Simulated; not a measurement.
# Se4Cu2Al2, LDA: a self-consistent calculation at fixed positions

Program: an electronic-structure code (development build), plane waves with its own PAW datasets. The cell is strained, with displaced atoms. It was generated, and needn't be a real material.

## Input

Lengths are in Å, energies in eV and positions fractional. Keys for the starting density, mixing and convergence are left out.

```yaml
crystal:
  lattice:
    - [0.006297, 5.7862, -0.022188]
    - [5.839895, 0.006297, 0.029964]
    - [2.893964, 2.91782, -5.616827]
  atoms:
    - { symbol: Se, position: [0.325689, 0.354247, 0.745032] }
    - { symbol: Se, position: [0.673259, 0.119806, 0.203505] }
    - { symbol: Se, position: [0.927632, 0.878058, 0.722658] }
    - { symbol: Se, position: [0.114189, 0.689301, 0.265578] }
    - { symbol: Cu, position: [0.024375, 0.996021, 0.965917], spin: 1, spin_axis: [0.41582, 0.41924, -0.80705] }
    - { symbol: Cu, position: [0.729989, 0.242986, 0.509332], spin: 1, spin_axis: [0.41582, 0.41924, -0.80705] }
    - { symbol: Al, position: [0.53476, 0.538985, 0.963936] }
    - { symbol: Al, position: [0.252902, 0.759845, 0.518304] }
kpoints:
  mp_grid: { grid: [4, 4, 3], shift: [0.5, 0.0, 0.5] }
magnetization:
  noncollinear: true
  spin_orbit: false
scf:
  occupations: { method: fermi_dirac }
hamiltonian:
  pseudopotentials: { kind: paw }
  xc: lda
basis:
  ecutwfc: 420
```

## Result

- Free energy: -35672.3787 eV per cell, -4459.0473 eV per atom (its zero depends on the PAW datasets)
- Energy extrapolated to zero smearing: -35672.3754 eV per cell
- Valence electrons: 108
- k-points at the start of the run: 24
- Spin: spinor wavefunctions, with every site's spin moment under 0.01 μB

Electrons near each atom are the smooth valence density's integral over a sphere (radii in Å: Se 1.40, Cu 1.40, Al 1.40). The spheres may overlap, only waves up to 11 Å⁻¹ are summed, and the values aren't ionic charges.

| Atom | Electrons |
|---|---|
| Se 1 | 15.19 |
| Se 2 | 15.01 |
| Se 3 | 15.33 |
| Se 4 | 15.03 |
| Cu 5 | 18.92 |
| Cu 6 | 18.26 |
| Al 7 | 1.73 |
| Al 8 | 2.45 |

Long-wave Fourier components of the smooth valence density, as the integral over the cell of the density times exp(-iG·r), in electrons:

| h k l | d, Å | Re | Im |
|---|---|---|---|
| 0 0 1 | 5.620 | -0.63 | 5.65 |
| 0 1 0 | 5.204 | 23.0 | -12.8 |
| 1 0 1 | 5.161 | 21.1 | -9.06 |
| 0 1 1 | 5.160 | 22.3 | 11.2 |
| 1 0 0 | 5.128 | 23.4 | 10.1 |
| 1 1 1 | 4.115 | 0.30 | -9.14 |
| 1 -1 0 | 4.106 | 0.95 | -7.53 |
| 1 -1 1 | 3.336 | 27.2 | 46.3 |
| 1 1 0 | 3.323 | 37.2 | 43.9 |
| 1 1 2 | 3.317 | 34.1 | -37.6 |
| 1 -1 -1 | 3.295 | 26.0 | -44.4 |
| 0 1 -1 | 3.168 | 10.1 | 9.99 |
| 1 0 2 | 3.156 | 13.2 | 24.0 |
| 0 1 2 | 3.139 | 4.25 | -17.8 |

This state isn't known to be the ground state.
